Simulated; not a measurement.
# Sr4Pd4In2, PBE0: a self-consistent calculation at fixed positions

Program: an electronic-structure code (development build), plane waves with its own PAW datasets. The cell is strained, with displaced atoms. It was generated, and needn't be a real material.

## Input

Lengths are in Å, energies in eV and positions fractional. Keys for the starting density, mixing and convergence are left out.

```yaml
crystal:
  lattice:
    - [-0.026843, 6.118415, 0.013618]
    - [5.356289, -3.08253, 0.016819]
    - [1.96522, -0.026948, -8.260527]
  atoms:
    - { symbol: Sr, position: [0.494254, 0.693461, 0.658346] }
    - { symbol: Sr, position: [0.81112, 0.307034, 0.850475] }
    - { symbol: Sr, position: [0.504457, 0.285141, 0.362165] }
    - { symbol: Sr, position: [0.194549, 0.670404, 0.15312] }
    - { symbol: Pd, position: [0.269185, 0.299969, 0.986539] }
    - { symbol: Pd, position: [0.981424, 0.737755, 0.503967] }
    - { symbol: Pd, position: [0.738689, 0.725762, 0.027089] }
    - { symbol: Pd, position: [0.992725, 0.263505, 0.50538] }
    - { symbol: In, position: [0.104959, 0.961999, 0.755071] }
    - { symbol: In, position: [0.869905, 0.006878, 0.239702] }
kpoints:
  mp_grid: { grid: [2, 2, 1], shift: [0, 0, 0] }
magnetization:
  spin_polarized: false
scf:
  occupations: { method: fermi_dirac }
hamiltonian:
  pseudopotentials: { kind: paw }
  xc: pbe0
basis:
  ecutwfc: 420
```

## Result

The hybrid ran on the mesh above. Its free energy and density were then corrected to a 4×4×2 mesh, by adding the change that a PBE run showed between the two meshes.

- Free energy: -53294.2477 eV per cell, -5329.4248 eV per atom (its zero depends on the PAW datasets)
- Valence electrons: 138
- k-points at the start of the run: 4
- Spin: not polarised

Electrons near each atom are the smooth valence density's integral over a sphere (radii in Å: Sr 1.40, Pd 1.40, In 1.40). The spheres may overlap, only waves up to 11 Å⁻¹ are summed, and the values aren't ionic charges.

| Atom | Electrons |
|---|---|
| Sr 1 | 8.02 |
| Sr 2 | 8.02 |
| Sr 3 | 8.00 |
| Sr 4 | 8.01 |
| Pd 5 | 17.27 |
| Pd 6 | 17.28 |
| Pd 7 | 17.31 |
| Pd 8 | 17.24 |
| In 9 | 11.50 |
| In 10 | 11.52 |

Long-wave Fourier components of the smooth valence density, as its integral over the cell times exp(-iG·r), in electrons:

| h k l | d, Å | Re | Im |
|---|---|---|---|
| 0 0 1 | 8.269 | 0.62 | 0.15 |
| 1 -1 0 | 5.292 | 32.2 | 2.44 |
| 1 0 0 | 5.257 | 34.5 | 3.71 |
| 0 1 0 | 5.203 | 0.91 | 1.92 |
| 0 1 1 | 4.938 | -3.99 | 0.48 |
| 1 -1 -1 | 4.720 | 16.4 | 4.36 |
| 1 0 1 | 4.677 | -13.8 | -0.56 |
| 1 -1 1 | 4.234 | 26.2 | 2.60 |
| 1 0 -1 | 4.229 | -27.9 | -3.66 |
| 0 0 2 | 4.135 | 29.4 | -4.12 |
| 0 1 -1 | 4.012 | -4.85 | 1.24 |
| 0 1 2 | 3.668 | 3.21 | -2.39 |
| 1 -1 -2 | 3.465 | 4.21 | 3.20 |
| 1 0 2 | 3.441 | 10.6 | -1.04 |

This state isn't known to be the ground state.
